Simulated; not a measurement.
# Ir, PBE with spin-orbit coupling: a self-consistent calculation at fixed positions

Program: an electronic-structure code (development build), plane waves with its own PAW datasets. The cell is a known structure type with other elements put in, at an estimated volume. It was generated, and needn't be a real material.

## Input

Lengths are in Å, energies in eV and positions fractional. Keys for the starting density, mixing and convergence are left out.

```yaml
crystal:
  lattice:
    - [0.0, 1.976059, 1.976059]
    - [1.976059, 0.0, 1.976059]
    - [1.976059, 1.976059, 0.0]
  atoms:
    - { symbol: Ir, position: [0.0, 0.0, 0.0] }
kpoints:
  mp_grid: { grid: [8, 8, 8], shift: [0.0, 0.0, 0.0] }
magnetization:
  noncollinear: true
  spin_orbit: true
scf:
  occupations: { method: fermi_dirac }
hamiltonian:
  pseudopotentials: { kind: paw_fr }
  xc: pbe
basis:
  ecutwfc: 420
```

## Result

- Free energy: -11967.0964 eV per cell, -11967.0964 eV per atom (its zero depends on the PAW datasets)
- Energy extrapolated to zero smearing: -11967.0669 eV per cell
- Valence electrons: 17
- k-points at the start of the run: 29
- Spin: spinor wavefunctions, with every site's spin moment under 0.01 μB

Electrons near each atom are the smooth valence density's integral over a sphere (radii in Å: Ir 1.40). The spheres may overlap, only waves up to 11 Å⁻¹ are summed, and the values aren't ionic charges.

| Atom | Electrons |
|---|---|
| Ir 1 | 15.96 |

Long-wave Fourier components of the smooth valence density, as its integral over the cell times exp(-iG·r), in electrons:

| h k l | d, Å | Re | Im |
|---|---|---|---|
| 0 1 0 | 2.282 | 7.02 | 0.00 |
| 1 0 0 | 2.282 | 7.02 | 0.00 |
| 1 1 1 | 2.282 | 7.02 | 0.00 |
| 0 0 1 | 2.282 | 7.02 | 0.00 |
| 0 1 1 | 1.976 | 5.54 | 0.00 |
| 1 0 1 | 1.976 | 5.54 | 0.00 |
| 1 1 0 | 1.976 | 5.54 | 0.00 |
| 1 1 2 | 1.397 | 2.32 | 0.00 |
| 1 2 1 | 1.397 | 2.32 | 0.00 |
| 1 -1 0 | 1.397 | 2.32 | 0.00 |
| 2 1 1 | 1.397 | 2.32 | 0.00 |
| 0 1 -1 | 1.397 | 2.32 | 0.00 |
| 1 0 -1 | 1.397 | 2.32 | 0.00 |
| 0 1 2 | 1.192 | 1.20 | 0.00 |

This state isn't known to be the ground state.
